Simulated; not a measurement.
# Pr2Ni, a composed functional: a self-consistent calculation at fixed positions

Program: an electronic-structure code (development build), plane waves with its own PAW datasets. The cell is a known structure type with other elements put in, then strained and with its atoms displaced. It was generated, and needn't be a real material.

## Input

Lengths are in Å, energies in eV and positions fractional. Keys for the starting density, mixing and convergence are left out.

```yaml
crystal:
  lattice:
    - [0.006461, 3.401608, 0.007051]
    - [3.397893, 0.006461, -0.002102]
    - [1.705952, 1.69137, -6.064895]
  atoms:
    - { symbol: Pr, position: [0.336041, 0.334076, 0.31841] }
    - { symbol: Pr, position: [0.663965, 0.658587, 0.674677] }
    - { symbol: Ni, position: [0.006559, 0.003356, 0.995453] }
kpoints:
  mp_grid: { grid: [6, 6, 3], shift: [0.5, 0.5, 0.0] }
magnetization:
  spin_polarized: false
scf:
  occupations: { method: fermi_dirac }
  lower_state_search: "off"
hamiltonian:
  pseudopotentials: { kind: paw }
  xc: { exchange: { pbe: 0.67, slater: 0.33 }, correlation: pbe }
basis:
  ecutwfc: 420
```

## Result

- Free energy: -19511.3477 eV per cell, -6503.7826 eV per atom (its zero depends on the PAW datasets)
- Energy extrapolated to zero smearing: -19510.9925 eV per cell
- Valence electrons: 44
- k-points at the start of the run: 54
- Spin: not polarised

Electrons near each atom are the smooth valence density's integral over a sphere (radii in Å: Pr 1.40, Ni 1.38). The spheres may overlap, only waves up to 11 Å⁻¹ are summed, and the values aren't ionic charges.

| Atom | Electrons |
|---|---|
| Pr 1 | 10.60 |
| Pr 2 | 10.61 |
| Ni 3 | 17.34 |

Long-wave Fourier components of the smooth valence density, as its integral over the cell times exp(-iG·r), in electrons:

| h k l | d, Å | Re | Im |
|---|---|---|---|
| 0 0 1 | 6.067 | 7.69 | 0.28 |
| 1 0 0 | 3.279 | 7.74 | -0.59 |
| 0 1 1 | 3.273 | 7.47 | -0.20 |
| 1 0 1 | 3.272 | 7.35 | -0.33 |
| 0 1 0 | 3.271 | 7.64 | -0.45 |
| 0 0 2 | 3.034 | 6.76 | 0.48 |
| 1 0 -1 | 2.609 | 21.4 | -1.07 |
| 0 1 2 | 2.603 | 21.3 | 1.03 |
| 0 1 -1 | 2.600 | 21.3 | -0.61 |
| 1 0 2 | 2.598 | 21.3 | 0.58 |
| 1 1 1 | 2.409 | 19.5 | -0.07 |
| 1 -1 0 | 2.399 | 19.5 | -0.41 |
| 1 1 0 | 2.240 | 8.34 | -0.78 |
| 1 1 2 | 2.237 | 8.69 | -0.24 |

This state isn't known to be the ground state.
